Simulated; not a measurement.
# SBeO4, PBE: a self-consistent calculation at fixed positions

Program: an electronic-structure code (development build), plane waves with its own PAW datasets. The cell is strained, with displaced atoms. It was generated, and needn't be a real material.

## Input

Lengths are in Å, energies in eV and positions fractional. Keys for the starting density, mixing and convergence are left out.

```yaml
crystal:
  lattice:
    - [-0.03239, 4.500826, 0.002464]
    - [4.512315, -0.03239, -0.006848]
    - [2.245225, 2.232325, -3.492702]
  atoms:
    - { symbol: S, position: [0.008617, 0.006773, 0.984836] }
    - { symbol: Be, position: [0.742189, 0.219799, 0.513998] }
    - { symbol: O, position: [0.375463, 0.02505, 0.712814] }
    - { symbol: O, position: [0.043009, 0.106867, 0.24436] }
    - { symbol: O, position: [0.891927, 0.242459, 0.751755] }
    - { symbol: O, position: [0.761241, 0.632924, 0.241453] }
kpoints:
  mp_grid: { grid: [5, 5, 5], shift: [0.5, 0.0, 0.0] }
magnetization:
  spin_polarized: false
scf:
  occupations: { method: fermi_dirac, width: 0.0693 }
  lower_state_search: "off"
hamiltonian:
  pseudopotentials: { kind: paw }
  xc: pbe
basis:
  ecutwfc: 420
```

## Result

- Free energy: -3264.9957 eV per cell, -544.1660 eV per atom (its zero depends on the PAW datasets)
- Energy extrapolated to zero smearing: -3264.9957 eV per cell
- Valence electrons: 32
- k-points at the start of the run: 63
- Spin: not polarised

Electrons near each atom are the smooth valence density's integral over a sphere (radii in Å: S 1.32, Be 1.31, O 0.95). The spheres may overlap, only waves up to 11 Å⁻¹ are summed, and the values aren't ionic charges.

| Atom | Electrons |
|---|---|
| S 1 | 9.63 |
| Be 2 | 5.11 |
| O 3 | 6.04 |
| O 4 | 5.88 |
| O 5 | 6.07 |
| O 6 | 5.94 |

Long-wave Fourier components of the smooth valence density, as the integral over the cell of the density times exp(-iG·r), in electrons:

| h k l | d, Å | Re | Im |
|---|---|---|---|
| 0 1 1 | 3.795 | 8.16 | 5.62 |
| 1 0 0 | 3.784 | 8.51 | 3.85 |
| 0 1 0 | 3.784 | 8.94 | -6.04 |
| 1 0 1 | 3.781 | 8.04 | -4.31 |
| 0 0 1 | 3.490 | 1.48 | 0.19 |
| 1 -1 0 | 3.209 | 3.91 | -1.52 |
| 1 1 1 | 3.164 | 2.18 | 0.54 |
| 1 -1 -1 | 2.366 | 3.60 | 10.9 |
| 1 -1 1 | 2.359 | 0.97 | -9.60 |
| 1 1 2 | 2.346 | 1.07 | 11.7 |
| 1 1 0 | 2.342 | 0.17 | -10.2 |
| 0 2 1 | 2.256 | -4.88 | -0.67 |
| 2 0 1 | 2.250 | -6.88 | 0.41 |
| 0 1 2 | 2.071 | -2.59 | 1.95 |

This state isn't known to be the ground state.
